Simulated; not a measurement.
# As2I6, PBEsol: a self-consistent calculation at fixed positions

Program: an electronic-structure code (development build), plane waves with its own PAW datasets. The cell is strained, with displaced atoms. It was generated, and needn't be a real material.

## Input

Lengths are in Å, energies in eV and positions fractional. Keys for the starting density, mixing and convergence are left out.

```yaml
crystal:
  lattice:
    - [3.592837, 6.255882, -0.044637]
    - [-3.45913, 6.178686, -0.040281]
    - [-0.048887, -4.193458, 6.905157]
  atoms:
    - { symbol: As, position: [0.18604, 0.219604, 0.61608] }
    - { symbol: As, position: [0.784916, 0.792223, 0.3869] }
    - { symbol: I, position: [0.426042, 0.05828, 0.255754] }
    - { symbol: I, position: [0.732148, 0.438251, 0.24323] }
    - { symbol: I, position: [0.076234, 0.75029, 0.251008] }
    - { symbol: I, position: [0.577129, 0.905617, 0.745537] }
    - { symbol: I, position: [0.248177, 0.553913, 0.734639] }
    - { symbol: I, position: [0.957119, 0.221349, 0.768271] }
kpoints:
  mp_grid: { grid: [3, 3, 3], shift: [0.5, 0.5, 0.0] }
magnetization:
  spin_polarized: false
scf:
  occupations: { method: fermi_dirac }
  lower_state_search: "off"
hamiltonian:
  pseudopotentials: { kind: paw }
  xc: pbesol
basis:
  ecutwfc: 420
```

## Result

- Free energy: -54219.6215 eV per cell, -6777.4527 eV per atom (its zero depends on the PAW datasets)
- Energy extrapolated to zero smearing: -54219.6214 eV per cell
- Valence electrons: 132
- k-points at the start of the run: 14
- Spin: not polarised

Electrons near each atom are the smooth valence density's integral over a sphere (radii in Å: As 1.40, I 1.40). The spheres may overlap, only waves up to 11 Å⁻¹ are summed, and the values aren't ionic charges.

| Atom | Electrons |
|---|---|
| As 1 | 14.15 |
| As 2 | 14.16 |
| I 3 | 15.15 |
| I 4 | 15.15 |
| I 5 | 15.07 |
| I 6 | 15.06 |
| I 7 | 15.19 |
| I 8 | 15.11 |

Long-wave Fourier components of the smooth valence density, as its integral over the cell times exp(-iG·r), in electrons:

| h k l | d, Å | Re | Im |
|---|---|---|---|
| 0 0 1 | 6.876 | -20.6 | 0.03 |
| 1 1 -1 | 5.974 | 9.87 | -0.02 |
| 1 0 0 | 5.917 | 7.61 | -1.92 |
| 0 1 0 | 5.820 | 7.08 | 2.32 |
| 1 0 -1 | 5.327 | -24.5 | -2.50 |
| 1 1 0 | 5.291 | -26.0 | -3.29 |
| 0 1 -1 | 5.249 | -25.5 | -2.66 |
| 1 1 -2 | 3.996 | 9.17 | 2.58 |
| 1 0 1 | 3.947 | 15.2 | 5.33 |
| 0 1 1 | 3.921 | 15.3 | -1.81 |
| 2 1 -1 | 3.607 | -14.7 | 2.37 |
| 1 2 -1 | 3.539 | -16.9 | -3.98 |
| 1 -1 0 | 3.525 | -4.82 | 5.37 |
| 1 0 -2 | 3.446 | 22.7 | 1.77 |

This state isn't known to be the ground state.
